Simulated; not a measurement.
# Ba4Sb4Zn2, HSE06: a self-consistent calculation at fixed positions

Program: an electronic-structure code (development build), plane waves with its own PAW datasets. The cell is strained, with displaced atoms. It was generated, and needn't be a real material.

## Input

Lengths are in Å, energies in eV and positions fractional. Keys for the starting density, mixing and convergence are left out.

```yaml
crystal:
  lattice:
    - [-0.002224, -0.001724, 6.831402]
    - [6.934777, -3.530107, 3.414333]
    - [6.935653, 3.527457, -3.41885]
  atoms:
    - { symbol: Ba, position: [0.33039, 0.032881, 0.713316] }
    - { symbol: Ba, position: [0.732537, 0.927576, 0.375645] }
    - { symbol: Ba, position: [0.203653, 0.661825, 0.077003] }
    - { symbol: Ba, position: [0.785115, 0.316964, 0.947725] }
    - { symbol: Sb, position: [0.253297, 0.849584, 0.359771] }
    - { symbol: Sb, position: [0.701352, 0.182254, 0.615162] }
    - { symbol: Sb, position: [0.195227, 0.405681, 0.810086] }
    - { symbol: Sb, position: [0.766281, 0.607953, 0.199403] }
    - { symbol: Zn, position: [0.257437, 0.517167, 0.47898] }
    - { symbol: Zn, position: [0.773026, 0.511185, 0.48376] }
kpoints:
  mp_grid: { grid: [2, 2, 2], shift: [0, 0, 0] }
magnetization:
  spin_polarized: false
scf:
  occupations: { method: fermi_dirac, width: 0.0519 }
hamiltonian:
  pseudopotentials: { kind: paw }
  xc: hse06
basis:
  ecutwfc: 420
```

## Result

The hybrid ran on the mesh above. Its free energy and density were then corrected to a 4×3×3 mesh, by adding the change that a PBE run showed between the two meshes.

- Free energy: -56418.5977 eV per cell, -5641.8598 eV per atom (its zero depends on the PAW datasets)
- Valence electrons: 124
- k-points at the start of the run: 8
- Spin: not polarised

Electrons near each atom are the smooth valence density's integral over a sphere (radii in Å: Ba 1.40, Sb 1.40, Zn 1.40). The spheres may overlap, only waves up to 11 Å⁻¹ are summed, and the values aren't ionic charges.

| Atom | Electrons |
|---|---|
| Ba 1 | 7.37 |
| Ba 2 | 7.39 |
| Ba 3 | 7.40 |
| Ba 4 | 7.40 |
| Sb 5 | 13.28 |
| Sb 6 | 13.29 |
| Sb 7 | 13.27 |
| Sb 8 | 13.41 |
| Zn 9 | 11.31 |
| Zn 10 | 11.53 |

Long-wave Fourier components of the smooth valence density, as its integral over the cell times exp(-iG·r), in electrons:

| h k l | d, Å | Re | Im |
|---|---|---|---|
| 0 1 1 | 6.935 | 33.2 | 0.30 |
| 0 1 0 | 6.290 | -22.6 | 2.79 |
| 0 0 1 | 6.288 | -24.2 | -3.33 |
| 1 0 -1 | 6.130 | -2.03 | -1.58 |
| 1 1 0 | 6.127 | 1.86 | 1.20 |
| 1 1 -1 | 4.909 | 7.04 | 0.75 |
| 1 0 0 | 4.907 | 1.89 | 0.85 |
| 1 0 -2 | 4.007 | -20.2 | 2.32 |
| 1 -1 -1 | 4.007 | 22.9 | 7.30 |
| 1 2 0 | 4.006 | 24.6 | -2.56 |
| 1 1 1 | 4.004 | -20.6 | -6.98 |
| 0 2 1 | 3.868 | -21.9 | 0.09 |
| 0 1 2 | 3.866 | -19.8 | -3.09 |
| 1 -1 -2 | 3.830 | -1.90 | 1.83 |

This state isn't known to be the ground state.
